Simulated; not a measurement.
# Bi2Li2F8, a composed functional: a self-consistent calculation at fixed positions

Program: an electronic-structure code (development build), plane waves with its own PAW datasets. The cell is a known structure type with other elements put in, at an estimated volume, with no exact symmetry. It was generated, and needn't be a real material.

## Input

Lengths are in Å, energies in eV and positions fractional. Keys for the starting density, mixing and convergence are left out.

```yaml
crystal:
  lattice:
    - [0.00077399, 5.34174093, -0.00030335]
    - [5.33935446, 0.00077399, 0.00026707]
    - [2.66978002, 2.67158197, -5.70181764]
  atoms:
    - { symbol: Bi, position: [0.987962, 0.982355, 0.009292] }
    - { symbol: Bi, position: [0.746547, 0.269885, 0.501503] }
    - { symbol: Li, position: [0.474786, 0.475911, 0.995867] }
    - { symbol: Li, position: [0.22758, 0.70996, 0.512864] }
    - { symbol: F, position: [0.342503, 0.401245, 0.654705] }
    - { symbol: F, position: [0.131549, 0.249783, 0.178377] }
    - { symbol: F, position: [0.030422, 0.952989, 0.653726] }
    - { symbol: F, position: [0.702131, 0.594945, 0.152611] }
    - { symbol: F, position: [0.433455, 0.838344, 0.859795] }
    - { symbol: F, position: [0.596908, 0.012287, 0.345517] }
    - { symbol: F, position: [0.732164, 0.284949, 0.82071] }
    - { symbol: F, position: [0.030482, 0.644001, 0.342114] }
kpoints:
  mp_grid: { grid: [4, 4, 3], shift: [0.0, 0.0, 0.5] }
magnetization:
  spin_polarized: false
scf:
  occupations: { method: methfessel_paxton, width: 0.0233 }
  lower_state_search: "off"
hamiltonian:
  pseudopotentials: { kind: paw }
  xc: { exchange: { b88: 0.53, pbe: 0.47 }, correlation: pbe }
basis:
  ecutwfc: 420
```

## Result

- Free energy: -31731.4834 eV per cell, -2644.2903 eV per atom (its zero depends on the PAW datasets)
- Energy extrapolated to zero smearing: -31731.4834 eV per cell
- Valence electrons: 92
- k-points at the start of the run: 26
- Spin: not polarised

Electrons near each atom are the smooth valence density's integral over a sphere (radii in Å: Bi 1.40, Li 1.40, F 0.96). The spheres may overlap, only waves up to 11 Å⁻¹ are summed, and the values aren't ionic charges.

| Atom | Electrons |
|---|---|
| Bi 1 | 12.44 |
| Bi 2 | 12.63 |
| Li 3 | 3.52 |
| Li 4 | 3.44 |
| F 5 | 6.73 |
| F 6 | 6.71 |
| F 7 | 6.69 |
| F 8 | 6.71 |
| F 9 | 6.69 |
| F 10 | 6.69 |
| F 11 | 6.73 |
| F 12 | 6.75 |

Long-wave Fourier components of the smooth valence density, as the integral over the cell of the density times exp(-iG·r), in electrons:

| h k l | d, Å | Re | Im |
|---|---|---|---|
| 0 0 1 | 5.702 | -1.16 | -0.68 |
| 1 0 1 | 4.838 | 7.95 | -10.4 |
| 1 0 0 | 4.837 | 8.42 | 10.3 |
| 0 1 0 | 4.836 | 6.92 | -8.84 |
| 0 1 1 | 4.835 | 11.0 | 12.0 |
| 1 1 1 | 3.777 | -1.17 | 5.42 |
| 1 -1 0 | 3.776 | -0.23 | -1.16 |
| 1 1 2 | 3.149 | 16.1 | -2.34 |
| 1 1 0 | 3.149 | 17.2 | 1.33 |
| 1 -1 1 | 3.148 | 17.9 | 1.99 |
| 1 -1 -1 | 3.148 | 18.8 | 2.75 |
| 1 0 2 | 3.097 | -3.37 | -4.04 |
| 1 0 -1 | 3.097 | -2.59 | 4.21 |
| 0 1 -1 | 3.097 | 1.13 | 2.27 |

This state isn't known to be the ground state.
